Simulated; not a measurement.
# Ca3NAs, a composed functional: a self-consistent calculation at fixed positions

Program: an electronic-structure code (development build), plane waves with its own PAW datasets. The cell is a known structure type with other elements put in, then strained and with its atoms displaced. It was generated, and needn't be a real material.

## Input

Lengths are in Å, energies in eV and positions fractional. Keys for the starting density, mixing and convergence are left out.

```yaml
crystal:
  lattice:
    - [4.828068, 0.058125, -0.065692]
    - [0.058125, 4.793323, 0.09617]
    - [-0.065692, 0.09617, 4.921878]
  atoms:
    - { symbol: Ca, position: [0.977155, 0.514378, 0.479475] }
    - { symbol: Ca, position: [0.512701, 0.977229, 0.493203] }
    - { symbol: Ca, position: [0.503005, 0.52359, 0.031472] }
    - { symbol: "N", position: [0.496666, 0.517718, 0.546629] }
    - { symbol: As, position: [0.995177, 0.022221, 0.025286] }
kpoints:
  mp_grid: { grid: [4, 4, 4], shift: [0.0, 0.5, 0.5] }
magnetization:
  spin_polarized: false
scf:
  occupations: { method: fermi_dirac }
  lower_state_search: "off"
hamiltonian:
  pseudopotentials: { kind: paw }
  xc: { exchange: r2scan, correlation: pbesol }
basis:
  ecutwfc: 500
```

## Result

- Free energy: -10737.5957 eV per cell, -2147.5191 eV per atom (its zero depends on the PAW datasets)
- Energy extrapolated to zero smearing: -10737.5957 eV per cell
- Valence electrons: 50
- k-points at the start of the run: 32
- Spin: not polarised

Electrons near each atom are the smooth valence density's integral over a sphere (radii in Å: Ca 1.40, N 1.02, As 1.40). The spheres may overlap, only waves up to 11 Å⁻¹ are summed, and the values aren't ionic charges.

| Atom | Electrons |
|---|---|
| Ca 1 | 8.50 |
| Ca 2 | 8.56 |
| Ca 3 | 8.47 |
| N 4 | 4.84 |
| As 5 | 14.01 |

Long-wave Fourier components of the smooth valence density, as the integral over the cell of the density times exp(-iG·r), in electrons:

| h k l | d, Å | Re | Im |
|---|---|---|---|
| 0 0 1 | 4.918 | 0.53 | -3.51 |
| 1 0 0 | 4.826 | 0.53 | 2.13 |
| 0 1 0 | 4.789 | 0.54 | 1.61 |
| 0 1 1 | 3.502 | 8.68 | -3.71 |
| 1 0 -1 | 3.493 | 8.69 | 1.41 |
| 1 1 0 | 3.443 | 8.78 | -3.33 |
| 1 0 1 | 3.398 | 9.00 | -3.07 |
| 0 1 -1 | 3.364 | 8.60 | -1.30 |
| 1 -1 0 | 3.358 | 8.83 | 3.09 |
| 1 -1 -1 | 2.836 | 21.6 | 2.58 |
| 1 1 1 | 2.832 | 21.7 | -1.65 |
| 1 1 -1 | 2.808 | 22.2 | -0.32 |
| 1 -1 1 | 2.714 | 21.2 | 1.17 |
| 0 0 2 | 2.459 | 24.0 | -4.44 |

This state isn't known to be the ground state.
